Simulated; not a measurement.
# Cr2O7H2SnTa, a composed functional: a self-consistent calculation at fixed positions

Program: an electronic-structure code (development build), plane waves with its own PAW datasets. The cell is a stack of two films. It was generated, and needn't be a real material.

## Input

Lengths are in Å, energies in eV and positions fractional. Keys for the starting density, mixing and convergence are left out.

```yaml
crystal:
  lattice:
    - [3.413125, -0.002426, -0.013297]
    - [-0.003672, 5.356949, 0.037741]
    - [-0.029369, 0.055061, 7.506873]
  atoms:
    - { symbol: Cr, position: [0.401338, 0.041383, 0.264783], spin: 3.0 }
    - { symbol: Cr, position: [0.900997, 0.550147, 0.056032], spin: -3.0 }
    - { symbol: O, position: [0.38736, 0.35104, 0.391223], spin: 0.0 }
    - { symbol: O, position: [0.911674, 0.861551, 0.408337], spin: 0.0 }
    - { symbol: O, position: [0.404763, 0.662529, 0.165407], spin: 0.0 }
    - { symbol: O, position: [0.903359, 0.158991, 0.177022], spin: 0.0 }
    - { symbol: H, position: [0.370123, 0.529771, 0.259509], spin: 0.0 }
    - { symbol: H, position: [0.880032, 0.045307, 0.071182], spin: 0.0 }
    - { symbol: Sn, position: [0.169311, 0.991396, 0.63237], spin: 0.0 }
    - { symbol: Ta, position: [0.654394, 0.499826, 0.622698], spin: 0.0 }
    - { symbol: O, position: [0.671801, 0.240635, 0.836939], spin: 0.0 }
    - { symbol: O, position: [0.133951, 0.472948, 0.630634], spin: 0.0 }
    - { symbol: O, position: [0.654269, 0.737477, 0.839896], spin: 0.0 }
kpoints:
  mp_grid: { grid: [5, 4, 3], shift: [0.0, 0.5, 0.0] }
magnetization:
  spin_polarized: true
scf:
  occupations: { method: fermi_dirac }
hamiltonian:
  pseudopotentials: { kind: paw }
  xc: { exchange: { slater: 0.71, rpw86: 0.29 }, correlation: pbesol }
basis:
  ecutwfc: 420
```

## Result

- Free energy: -26218.2407 eV per cell, -2016.7877 eV per atom (its zero depends on the PAW datasets)
- Energy extrapolated to zero smearing: -26218.1849 eV per cell
- Valence electrons: 99
- k-points at the start of the run: 30
- Spin: collinear
- Total spin moment of the cell: about -0.5 μB

Electrons near each atom are the smooth valence density's integral over a sphere (radii in Å: Cr 1.40, O 0.95, H 0.66, Sn 1.40, Ta 1.40). The spheres may overlap, only waves up to 11 Å⁻¹ are summed, and the values aren't ionic charges. The spin moments are the program's own, from other spheres that don't overlap.

| Atom | Electrons | Spin moment, μB |
|---|---|---|
| Cr 1 | 13.87 | 2.31 |
| Cr 2 | 13.30 | -2.72 |
| O 3 | 5.71 | 0.01 |
| O 4 | 5.60 | -0.02 |
| O 5 | 5.85 | 0.01 |
| O 6 | 5.85 | 0.00 |
| H 7 | 1.06 | 0.00 |
| H 8 | 0.94 | 0.00 |
| Sn 9 | 12.27 | 0.00 |
| Ta 10 | 12.79 | -0.01 |
| O 11 | 5.49 | 0.03 |
| O 12 | 6.21 | 0.00 |
| O 13 | 5.56 | 0.05 |

Long-wave Fourier components of the smooth valence density, as its integral over the cell times exp(-iG·r), in electrons:

| h k l | d, Å | Re | Im |
|---|---|---|---|
| 0 0 1 | 7.506 | -6.58 | -4.20 |
| 0 1 0 | 5.356 | -3.64 | 0.04 |
| 0 1 1 | 4.390 | -9.93 | -5.28 |
| 0 1 -1 | 4.331 | -6.16 | 13.0 |
| 0 0 2 | 3.753 | -10.5 | -17.4 |
| 1 0 0 | 3.413 | -1.28 | 2.28 |
| 1 0 -1 | 3.116 | 9.79 | 9.86 |
| 1 0 1 | 3.098 | -3.89 | 17.3 |
| 0 1 2 | 3.095 | -12.6 | 15.8 |
| 0 1 -2 | 3.053 | -17.8 | -4.36 |
| 1 -1 0 | 2.880 | 1.69 | -15.3 |
| 1 1 0 | 2.877 | -3.54 | -9.68 |
| 1 -1 -1 | 2.702 | -16.5 | 0.43 |
| 1 1 1 | 2.687 | -1.12 | 1.76 |

This state isn't known to be the ground state.
